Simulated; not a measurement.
# Hf4Si4Pd4, r2SCAN with spin-orbit coupling: a self-consistent calculation at fixed positions

Program: an electronic-structure code (development build), plane waves with its own PAW datasets. The cell is strained, with displaced atoms. It was generated, and needn't be a real material.

## Input

Lengths are in Å, energies in eV and positions fractional. Keys for the starting density, mixing and convergence are left out.

```yaml
crystal:
  lattice:
    - [6.783123, 0.094285, 0.04146]
    - [0.055595, 3.860804, 0.016741]
    - [0.047739, 0.032691, 7.696796]
  atoms:
    - { symbol: Hf, position: [0.040756, 0.246436, 0.168497] }
    - { symbol: Hf, position: [0.490413, 0.808483, 0.675338] }
    - { symbol: Hf, position: [0.543457, 0.254343, 0.313881] }
    - { symbol: Hf, position: [0.95857, 0.720663, 0.814532] }
    - { symbol: Si, position: [0.770001, 0.219891, 0.607096] }
    - { symbol: Si, position: [0.739612, 0.760617, 0.113753] }
    - { symbol: Si, position: [0.270292, 0.234796, 0.87766] }
    - { symbol: Si, position: [0.232819, 0.804004, 0.360442] }
    - { symbol: Pd, position: [0.124161, 0.222077, 0.587766] }
    - { symbol: Pd, position: [0.349938, 0.710351, 0.060906] }
    - { symbol: Pd, position: [0.646604, 0.221261, 0.943306] }
    - { symbol: Pd, position: [0.855101, 0.770064, 0.440286] }
kpoints:
  mp_grid: { grid: [3, 5, 3], shift: [0.5, 0.0, 0.0] }
magnetization:
  noncollinear: true
  spin_orbit: true
scf:
  occupations: { method: fermi_dirac }
hamiltonian:
  pseudopotentials: { kind: paw_fr }
  xc: r2scan
basis:
  ecutwfc: 500
```

## Result

- Free energy: -93309.2354 eV per cell, -7775.7696 eV per atom (its zero depends on the PAW datasets)
- Energy extrapolated to zero smearing: -93309.1790 eV per cell
- Valence electrons: 192
- k-points at the start of the run: 23
- Spin: spinor wavefunctions, with every site's spin moment under 0.01 μB

Electrons near each atom are the smooth valence density's integral over a sphere (radii in Å: Hf 1.40, Si 1.40, Pd 1.40). The spheres may overlap, only waves up to 11 Å⁻¹ are summed, and the values aren't ionic charges.

| Atom | Electrons |
|---|---|
| Hf 1 | 23.93 |
| Hf 2 | 23.90 |
| Hf 3 | 23.89 |
| Hf 4 | 23.92 |
| Si 5 | 4.01 |
| Si 6 | 3.78 |
| Si 7 | 3.76 |
| Si 8 | 3.62 |
| Pd 9 | 17.58 |
| Pd 10 | 17.60 |
| Pd 11 | 17.61 |
| Pd 12 | 17.64 |

Long-wave Fourier components of the smooth valence density, as the integral over the cell of the density times exp(-iG·r), in electrons:

| h k l | d, Å | Re | Im |
|---|---|---|---|
| 0 0 1 | 7.696 | 2.57 | 2.31 |
| 1 0 0 | 6.781 | 1.65 | 6.27 |
| 1 0 1 | 5.119 | -0.89 | -1.50 |
| 1 0 -1 | 5.057 | 3.87 | -7.82 |
| 0 1 0 | 3.860 | 8.02 | -1.87 |
| 0 0 2 | 3.848 | -12.9 | -7.78 |
| 0 1 1 | 3.462 | -50.7 | 1.82 |
| 0 1 -1 | 3.439 | 33.3 | -9.00 |
| 1 1 0 | 3.396 | -8.44 | 1.80 |
| 2 0 0 | 3.390 | 50.8 | -7.73 |
| 1 0 2 | 3.364 | -34.4 | -2.36 |
| 1 0 -2 | 3.329 | 34.8 | 3.59 |
| 1 -1 0 | 3.314 | -3.67 | 2.78 |
| 1 1 1 | 3.122 | 27.7 | -11.5 |

This state isn't known to be the ground state.
